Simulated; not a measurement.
# VO3, a composed functional: a self-consistent calculation at fixed positions

Program: an electronic-structure code (development build), plane waves with its own PAW datasets. The cell is a known structure type with other elements put in, at an estimated volume. It was generated, and needn't be a real material.

## Input

Lengths are in Å, energies in eV and positions fractional. Keys for the starting density, mixing and convergence are left out.

```yaml
crystal:
  lattice:
    - [3.40368, 0.0, 0.0]
    - [0.0, 3.40368, 0.0]
    - [0.0, 0.0, 3.40368]
  atoms:
    - { symbol: V, position: [0.0, 0.0, 0.0] }
    - { symbol: O, position: [0.0, 0.5, 0.5] }
    - { symbol: O, position: [0.5, 0.0, 0.5] }
    - { symbol: O, position: [0.5, 0.5, 0.0] }
kpoints:
  mp_grid: { grid: [5, 5, 5], shift: [0.5, 0.5, 0.5] }
magnetization:
  spin_polarized: false
scf:
  occupations: { method: fermi_dirac, width: 0.0155 }
  lower_state_search: "off"
hamiltonian:
  pseudopotentials: { kind: paw }
  xc: { exchange: r2scan, correlation: pbe }
basis:
  ecutwfc: 500
```

## Result

- Free energy: -4613.8479 eV per cell, -1153.4620 eV per atom (its zero depends on the PAW datasets)
- Energy extrapolated to zero smearing: -4613.8452 eV per cell
- Valence electrons: 31
- k-points at the start of the run: 10
- Spin: not polarised

Electrons near each atom are the smooth valence density's integral over a sphere (radii in Å: V 1.40, O 0.95). The spheres may overlap, only waves up to 11 Å⁻¹ are summed, and the values aren't ionic charges.

| Atom | Electrons |
|---|---|
| V 1 | 11.43 |
| O 2 | 5.40 |
| O 3 | 5.40 |
| O 4 | 5.40 |

Long-wave Fourier components of the smooth valence density, as its integral over the cell times exp(-iG·r), in electrons:

| h k l | d, Å | Re | Im |
|---|---|---|---|
| 0 0 1 | 3.404 | 4.03 | 0.00 |
| 0 1 0 | 3.404 | 4.03 | 0.00 |
| 1 0 0 | 3.404 | 4.03 | 0.00 |
| 0 1 1 | 2.407 | 3.13 | 0.00 |
| 0 1 -1 | 2.407 | 3.13 | 0.00 |
| 1 0 1 | 2.407 | 3.13 | 0.00 |
| 1 0 -1 | 2.407 | 3.13 | 0.00 |
| 1 1 0 | 2.407 | 3.13 | 0.00 |
| 1 -1 0 | 2.407 | 3.13 | 0.00 |
| 1 1 1 | 1.965 | 14.1 | 0.00 |
| 1 1 -1 | 1.965 | 14.1 | 0.00 |
| 1 -1 1 | 1.965 | 14.1 | 0.00 |
| 1 -1 -1 | 1.965 | 14.1 | 0.00 |
| 0 0 2 | 1.702 | 11.4 | 0.00 |

This state isn't known to be the ground state.
